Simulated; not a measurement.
# S2AlCu, PBE with spin-orbit coupling: a self-consistent calculation at fixed positions

Program: an electronic-structure code (development build), plane waves with its own PAW datasets. The cell is a known structure type with other elements put in, at an estimated volume. It was generated, and needn't be a real material.

## Input

Lengths are in Å, energies in eV and positions fractional. Keys for the starting density, mixing and convergence are left out.

```yaml
crystal:
  lattice:
    - [3.581252, 0.0, 0.0]
    - [-1.790626, 3.101458, 0.0]
    - [-1.790626, 1.033819, 6.312012]
  atoms:
    - { symbol: S, position: [0.0, 0.0, 0.0] }
    - { symbol: S, position: [0.13, 0.87, 0.39] }
    - { symbol: Al, position: [0.74, 0.26, 0.22] }
    - { symbol: Cu, position: [0.26, 0.74, 0.78], spin: 1, spin_axis: [-0.26959, 0.15565, 0.95031] }
kpoints:
  mp_grid: { grid: [6, 6, 3], shift: [0.0, 0.0, 0.0] }
magnetization:
  noncollinear: true
  spin_orbit: true
scf:
  occupations: { method: fermi_dirac, width: 0.0613 }
hamiltonian:
  pseudopotentials: { kind: paw_fr }
  xc: pbe
basis:
  ecutwfc: 420
```

## Result

- Free energy: -8967.8903 eV per cell, -2241.9726 eV per atom (its zero depends on the PAW datasets)
- Energy extrapolated to zero smearing: -8967.8850 eV per cell
- Valence electrons: 34
- k-points at the start of the run: 108
- Spin: spinor wavefunctions, with every site's spin moment under 0.01 μB

Electrons near each atom are the smooth valence density's integral over a sphere (radii in Å: S 1.32, Al 1.40, Cu 1.40). The spheres may overlap, only waves up to 11 Å⁻¹ are summed, and the values aren't ionic charges.

| Atom | Electrons |
|---|---|
| S 1 | 5.57 |
| S 2 | 5.59 |
| Al 3 | 2.36 |
| Cu 4 | 18.31 |

Long-wave Fourier components of the smooth valence density, as the integral over the cell of the density times exp(-iG·r), in electrons:

| h k l | d, Å | Re | Im |
|---|---|---|---|
| 0 0 1 | 6.312 | 4.82 | 12.3 |
| 0 0 2 | 3.156 | -11.0 | 8.06 |
| 0 1 0 | 3.061 | 3.70 | 16.2 |
| 1 0 0 | 3.061 | 3.70 | -16.2 |
| 1 -1 -1 | 3.061 | 3.70 | 16.2 |
| 0 1 1 | 2.947 | -12.3 | -0.85 |
| 1 0 -1 | 2.947 | -12.3 | 0.85 |
| 1 -1 0 | 2.947 | -12.3 | -0.85 |
| 0 1 -1 | 2.594 | 13.3 | 3.14 |
| 1 0 1 | 2.594 | 13.3 | -3.14 |
| 1 -1 -2 | 2.594 | 13.3 | 3.14 |
| 0 1 2 | 2.400 | -3.42 | -11.0 |
| 1 0 -2 | 2.400 | -3.42 | 11.0 |
| 1 -1 1 | 2.400 | -3.41 | -11.0 |

This state isn't known to be the ground state.
